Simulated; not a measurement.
# RbO8AuSe2, PBE: a self-consistent calculation at fixed positions

Program: an electronic-structure code (development build), plane waves with its own PAW datasets. The cell is strained, with displaced atoms. It was generated, and needn't be a real material.

## Input

Lengths are in Å, energies in eV and positions fractional. Keys for the starting density, mixing and convergence are left out.

```yaml
crystal:
  lattice:
    - [0.032939, 5.374593, 0.043527]
    - [5.454234, -2.653306, 0.010146]
    - [3.300946, -0.034371, -6.725522]
  atoms:
    - { symbol: Rb, position: [0.48855, 0.008792, 0.495311] }
    - { symbol: O, position: [0.666762, 0.340978, 0.07795] }
    - { symbol: O, position: [0.31351, 0.645306, 0.924739] }
    - { symbol: Au, position: [0.003438, 0.001868, 0.994744] }
    - { symbol: O, position: [0.370738, 0.24462, 0.782441] }
    - { symbol: O, position: [0.142242, 0.764762, 0.208686] }
    - { symbol: O, position: [0.64293, 0.784825, 0.199608] }
    - { symbol: O, position: [0.862723, 0.226663, 0.793798] }
    - { symbol: Se, position: [0.691916, 0.3935, 0.836578] }
    - { symbol: Se, position: [0.29889, 0.604535, 0.146887] }
    - { symbol: O, position: [0.852103, 0.705367, 0.667527] }
    - { symbol: O, position: [0.167344, 0.290986, 0.329356] }
kpoints:
  mp_grid: { grid: [4, 4, 3], shift: [0.5, 0.5, 0.0] }
magnetization:
  spin_polarized: false
scf:
  occupations: { method: fermi_dirac }
  lower_state_search: "off"
hamiltonian:
  pseudopotentials: { kind: paw }
  xc: pbe
basis:
  ecutwfc: 420
```

## Result

- Free energy: -31882.7012 eV per cell, -2656.8918 eV per atom (its zero depends on the PAW datasets)
- Energy extrapolated to zero smearing: -31882.7005 eV per cell
- Valence electrons: 108
- k-points at the start of the run: 24
- Spin: not polarised

Electrons near each atom are the smooth valence density's integral over a sphere (radii in Å: Rb 1.40, O 0.95, Au 1.40, Se 1.40). The spheres may overlap, only waves up to 11 Å⁻¹ are summed, and the values aren't ionic charges.

| Atom | Electrons |
|---|---|
| Rb 1 | 7.44 |
| O 2 | 5.65 |
| O 3 | 5.81 |
| Au 4 | 17.97 |
| O 5 | 5.72 |
| O 6 | 5.70 |
| O 7 | 5.61 |
| O 8 | 5.71 |
| Se 9 | 17.59 |
| Se 10 | 17.64 |
| O 11 | 5.73 |
| O 12 | 5.68 |

Long-wave Fourier components of the smooth valence density, as its integral over the cell times exp(-iG·r), in electrons:

| h k l | d, Å | Re | Im |
|---|---|---|---|
| 0 0 1 | 6.744 | 35.9 | 1.13 |
| 0 1 1 | 5.199 | 14.8 | -0.10 |
| 0 1 0 | 4.925 | -5.46 | -1.08 |
| 1 0 0 | 4.754 | 1.26 | -1.46 |
| 1 -1 0 | 4.682 | 2.36 | -1.08 |
| 1 -1 -1 | 4.319 | -14.5 | 1.33 |
| 1 0 1 | 4.303 | -14.1 | -0.38 |
| 0 1 2 | 3.610 | 45.3 | 3.07 |
| 1 0 -1 | 3.570 | 28.7 | -0.90 |
| 1 -1 1 | 3.500 | 26.8 | 3.11 |
| 0 0 2 | 3.372 | -6.71 | -0.76 |
| 0 1 -1 | 3.344 | -22.6 | 1.74 |
| 1 -1 -2 | 3.078 | -1.92 | 0.32 |
| 1 0 2 | 3.046 | -0.30 | -1.24 |

This state isn't known to be the ground state.
